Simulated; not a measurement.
# CaPb3, a composed functional: a self-consistent calculation at fixed positions

Program: an electronic-structure code (development build), plane waves with its own PAW datasets. The cell matches entry 5910096 of the Crystallography Open Database, at 1.029 times its volume per atom.

## Input

Lengths are in Å, energies in eV and positions fractional. Keys for the starting density, mixing and convergence are left out.

```yaml
crystal:
  lattice:
    - [4.93721074, 0.0, 0.0]
    - [0.0, 4.93721074, 0.0]
    - [0.0, 0.0, 4.93721074]
  atoms:
    - { symbol: Ca, position: [0.0, 0.0, 0.0] }
    - { symbol: Pb, position: [0.0, 0.5, 0.5] }
    - { symbol: Pb, position: [0.5, 0.0, 0.5] }
    - { symbol: Pb, position: [0.5, 0.5, 0.0] }
kpoints:
  mp_grid: { grid: [4, 4, 4], shift: [0.5, 0.5, 0.5] }
magnetization:
  spin_polarized: false
scf:
  occupations: { method: fermi_dirac }
  lower_state_search: "off"
hamiltonian:
  pseudopotentials: { kind: paw }
  xc: { exchange: { b88: 0.9, rpbe: 0.1 }, correlation: pbe }
basis:
  ecutwfc: 420
```

## Result

- Free energy: -37664.7759 eV per cell, -9416.1940 eV per atom (its zero depends on the PAW datasets)
- Energy extrapolated to zero smearing: -37664.7410 eV per cell
- Valence electrons: 52
- k-points at the start of the run: 4
- Spin: not polarised

Electrons near each atom are the smooth valence density's integral over a sphere (radii in Å: Ca 1.40, Pb 1.40). The spheres may overlap, only waves up to 11 Å⁻¹ are summed, and the values aren't ionic charges.

| Atom | Electrons |
|---|---|
| Ca 1 | 8.40 |
| Pb 2 | 12.02 |
| Pb 3 | 12.02 |
| Pb 4 | 12.02 |

Long-wave Fourier components of the smooth valence density, as its integral over the cell times exp(-iG·r), in electrons:

| h k l | d, Å | Re | Im |
|---|---|---|---|
| 0 0 1 | 4.937 | -3.18 | 0.00 |
| 0 1 0 | 4.937 | -3.18 | 0.00 |
| 1 0 0 | 4.937 | -3.18 | 0.00 |
| 0 1 1 | 3.491 | -2.43 | 0.00 |
| 0 1 -1 | 3.491 | -2.43 | 0.00 |
| 1 0 1 | 3.491 | -2.43 | 0.00 |
| 1 0 -1 | 3.491 | -2.43 | 0.00 |
| 1 1 0 | 3.491 | -2.43 | 0.00 |
| 1 -1 0 | 3.491 | -2.43 | 0.00 |
| 1 1 1 | 2.850 | 26.5 | 0.00 |
| 1 1 -1 | 2.850 | 26.5 | 0.00 |
| 1 -1 1 | 2.850 | 26.5 | 0.00 |
| 1 -1 -1 | 2.850 | 26.5 | 0.00 |
| 0 0 2 | 2.469 | 22.4 | 0.00 |

This state isn't known to be the ground state.
